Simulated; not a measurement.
# Bi2O4ClGd, PBE +U: a self-consistent calculation at fixed positions

Program: an electronic-structure code (development build), plane waves with its own PAW datasets. The cell is strained, with displaced atoms. It was generated, and needn't be a real material.

## Input

Lengths are in Å, energies in eV and positions fractional. Keys for the starting density, mixing and convergence are left out.

```yaml
crystal:
  lattice:
    - [3.86674, -0.019337, 0.069927]
    - [-0.019337, 3.806224, -0.081744]
    - [0.16097, -0.188172, 8.716295]
  atoms:
    - { symbol: Bi, position: [0.463488, 0.468587, 0.720184] }
    - { symbol: Bi, position: [0.522093, 0.481074, 0.278801] }
    - { symbol: O, position: [0.482233, 0.967136, 0.83255] }
    - { symbol: O, position: [0.943091, 0.497989, 0.870473] }
    - { symbol: O, position: [0.48418, 0.003157, 0.176509] }
    - { symbol: O, position: [0.957765, 0.529463, 0.151611] }
    - { symbol: Cl, position: [0.014007, 0.986139, 0.501447] }
    - { symbol: Gd, position: [0.986987, 0.932128, 0.006778] }
kpoints:
  mp_grid: { grid: [5, 5, 2], shift: [0.5, 0.5, 0.5] }
magnetization:
  spin_polarized: true
scf:
  occupations: { method: cold, width: 0.0121 }
hamiltonian:
  pseudopotentials: { kind: paw }
  xc: pbe
  hubbard:
    projectors: all-electron-ortho-atomic
    sites: [{ species: Gd, l: f, u: 3.13, j: 0.77 }]
basis:
  ecutwfc: 420
```

## Result

- Free energy: -37478.2204 eV per cell, -4684.7775 eV per atom (its zero depends on the PAW datasets)
- Energy extrapolated to zero smearing: -37478.2204 eV per cell
- Valence electrons: 79
- k-points at the start of the run: 25
- Spin: collinear
- Total spin moment of the cell: about 7.0 μB

Electrons near each atom are the smooth valence density's integral over a sphere (radii in Å: Bi 1.40, O 0.95, Cl 1.28, Gd 1.40). The spheres may overlap, only waves up to 11 Å⁻¹ are summed, and the values aren't ionic charges. The spin moments are the program's own, from other spheres that don't overlap.

| Atom | Electrons | Spin moment, μB |
|---|---|---|
| Bi 1 | 12.77 | 0.00 |
| Bi 2 | 13.05 | 0.00 |
| O 3 | 5.74 | 0.00 |
| O 4 | 5.76 | 0.00 |
| O 5 | 5.79 | 0.00 |
| O 6 | 5.84 | 0.00 |
| Cl 7 | 6.21 | 0.00 |
| Gd 8 | 16.17 | 6.65 |

Eigenvalues of the Hubbard occupation matrices (spin up; spin down):

- Gd 8 4f: 1.00 1.00 1.00 1.00 1.00 1.00 1.00; 0.01 0.01 0.01 0.01 0.01 0.02 0.04

Long-wave Fourier components of the smooth valence density, as its integral over the cell times exp(-iG·r), in electrons:

| h k l | d, Å | Re | Im |
|---|---|---|---|
| 0 0 1 | 8.706 | 17.9 | -1.33 |
| 0 0 2 | 4.353 | -9.17 | -0.69 |
| 1 0 0 | 3.865 | -2.33 | 1.79 |
| 0 1 0 | 3.804 | -3.01 | 4.34 |
| 1 0 1 | 3.581 | 15.5 | 2.36 |
| 0 1 -1 | 3.541 | 7.58 | 6.12 |
| 1 0 -1 | 3.486 | 9.13 | 3.67 |
| 0 1 1 | 3.432 | 8.91 | 5.74 |
| 1 0 2 | 2.943 | 29.7 | 0.15 |
| 0 1 -2 | 2.927 | 23.5 | 6.97 |
| 0 0 3 | 2.902 | -1.71 | 1.24 |
| 1 0 -2 | 2.839 | 31.2 | 2.29 |
| 0 1 2 | 2.805 | 22.4 | 4.84 |
| 1 -1 0 | 2.723 | 9.63 | -8.71 |

This state isn't known to be the ground state.
